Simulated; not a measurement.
# Be7Cr, a composed functional: a self-consistent calculation at fixed positions

Program: an electronic-structure code (development build), plane waves with its own PAW datasets. The cell is a crystal's, with a point defect. It was generated, and needn't be a real material.

## Input

Lengths are in Å, energies in eV and positions fractional. Keys for the starting density, mixing and convergence are left out.

```yaml
crystal:
  lattice:
    - [1.160179, 1.975489, -3.604036]
    - [-2.291739, 3.946017, 0.006393]
    - [1.158999, 1.986369, 3.609675]
  atoms:
    - { symbol: Be, position: [0.949034, 0.194726, 0.258021] }
    - { symbol: Be, position: [0.94788, 0.732513, 0.298236] }
    - { symbol: Be, position: [0.49473, 0.199678, 0.744364] }
    - { symbol: Be, position: [0.526629, 0.718226, 0.748593] }
    - { symbol: Be, position: [0.350539, 0.328001, 0.212505] }
    - { symbol: Be, position: [0.43248, 0.810549, 0.244859] }
    - { symbol: Cr, position: [0.903022, 0.347049, 0.664063] }
    - { symbol: Be, position: [0.947509, 0.855555, 0.743055] }
kpoints:
  mp_grid: { grid: [5, 5, 5], shift: [0.0, 0.0, 0.5] }
magnetization:
  spin_polarized: false
scf:
  occupations: { method: fermi_dirac }
  lower_state_search: "off"
hamiltonian:
  pseudopotentials: { kind: paw }
  xc: { exchange: slater, correlation: pbe }
basis:
  ecutwfc: 420
```

## Result

- Free energy: -3891.9481 eV per cell, -486.4935 eV per atom (its zero depends on the PAW datasets)
- Energy extrapolated to zero smearing: -3891.8903 eV per cell
- Valence electrons: 28
- k-points at the start of the run: 63
- Spin: not polarised

Electrons near each atom are the smooth valence density's integral over a sphere (radii in Å: Be 1.31, Cr 1.40). The spheres may overlap, only waves up to 11 Å⁻¹ are summed, and the values aren't ionic charges.

| Atom | Electrons |
|---|---|
| Be 1 | 2.59 |
| Be 2 | 2.47 |
| Be 3 | 2.58 |
| Be 4 | 2.36 |
| Be 5 | 2.41 |
| Be 6 | 2.60 |
| Cr 7 | 14.29 |
| Be 8 | 2.59 |

Long-wave Fourier components of the smooth valence density, as its integral over the cell times exp(-iG·r), in electrons:

| h k l | d, Å | Re | Im |
|---|---|---|---|
| 0 1 0 | 3.971 | -5.46 | -8.17 |
| 1 0 -1 | 3.607 | 1.27 | -9.64 |
| 0 0 1 | 3.497 | -5.58 | 8.13 |
| 1 0 0 | 3.493 | 7.98 | 5.91 |
| 0 1 1 | 3.472 | 9.62 | -0.62 |
| 1 1 0 | 3.463 | -0.18 | -9.58 |
| 1 -1 -1 | 2.672 | 6.12 | 5.36 |
| 1 1 -1 | 2.668 | -6.87 | 4.29 |
| 1 1 1 | 2.295 | 6.11 | 3.91 |
| 1 -1 0 | 2.196 | -6.45 | 2.49 |
| 0 1 -1 | 2.196 | -2.85 | 6.34 |
| 0 2 1 | 2.177 | -4.31 | -5.25 |
| 1 2 0 | 2.174 | -5.49 | 4.05 |
| 1 0 -2 | 2.061 | -5.84 | 2.92 |

This state isn't known to be the ground state.
